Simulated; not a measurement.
# HoSn3, a composed functional: a self-consistent calculation at fixed positions

Program: an electronic-structure code (development build), plane waves with its own PAW datasets. The cell is a slab in vacuum. It was generated, and needn't be a real material.

## Input

Lengths are in Å, energies in eV and positions fractional. Keys for the starting density, mixing and convergence are left out.

```yaml
crystal:
  lattice:
    - [4.604498, 0.0, 0.0]
    - [-0.056704, -4.673054, 0.0]
    - [0.0, 0.0, 19.37110866]
  atoms:
    - { symbol: Ho, position: [0.972204, 0.003543, 0.5559323], spin: 4.0 }
    - { symbol: Sn, position: [0.500106, 0.492529, 0.56120219], spin: 0.0 }
    - { symbol: Sn, position: [0.481342, 0.965441, 0.43879781], spin: 0.0 }
    - { symbol: Sn, position: [4.7e-05, 0.477432, 0.44633201], spin: 0.0 }
kpoints:
  mp_grid: { grid: [4, 4, 1], shift: [0.5, 0.0, 0.0] }
magnetization:
  spin_polarized: true
scf:
  occupations: { method: fermi_dirac }
hamiltonian:
  pseudopotentials: { kind: paw }
  xc: { exchange: r2scan, correlation: pbe }
efield:
  axis: 3
  dipole_correction: true
  amplitude: 0.159
basis:
  ecutwfc: 500
```

## Result

- Free energy: -29444.5061 eV per cell, -7361.1265 eV per atom (its zero depends on the PAW datasets)
- Energy extrapolated to zero smearing: -29444.4399 eV per cell
- Valence electrons: 63
- k-points at the start of the run: 8
- Spin: collinear
- Total spin moment of the cell: about 3.7 μB

Electrons near each atom are the smooth valence density's integral over a sphere (radii in Å: Ho 1.40, Sn 1.40). The spheres may overlap, only waves up to 11 Å⁻¹ are summed, and the values aren't ionic charges. The spin moments are the program's own, from other spheres that don't overlap.

| Atom | Electrons | Spin moment, μB |
|---|---|---|
| Ho 1 | 18.81 | 3.63 |
| Sn 2 | 12.23 | -0.02 |
| Sn 3 | 12.12 | 0.01 |
| Sn 4 | 12.16 | 0.00 |

Long-wave Fourier components of the smooth valence density, as its integral over the cell times exp(-iG·r), in electrons:

| h k l | d, Å | Re | Im |
|---|---|---|---|
| 0 0 1 | 19.371 | -58.0 | 2.50 |
| 0 0 2 | 9.686 | 44.3 | -4.58 |
| 0 0 3 | 6.457 | -25.6 | 5.91 |
| 0 0 4 | 4.843 | 6.09 | -6.34 |
| 0 1 0 | 4.673 | 5.75 | -0.09 |
| 1 0 0 | 4.604 | 5.72 | 1.67 |
| 0 1 1 | 4.543 | -4.69 | 1.28 |
| 0 1 -1 | 4.543 | -6.07 | -1.04 |
| 1 0 1 | 4.479 | -7.15 | 0.33 |
| 1 0 -1 | 4.479 | -4.24 | -3.48 |
| 0 1 2 | 4.209 | 3.07 | -2.65 |
| 0 1 -2 | 4.209 | 5.51 | 2.27 |
| 1 0 2 | 4.158 | 8.17 | -2.27 |
| 1 0 -2 | 4.158 | 2.89 | 4.87 |

This state isn't known to be the ground state. An open f shell has many self-consistent states, and a run often ends in a higher one.
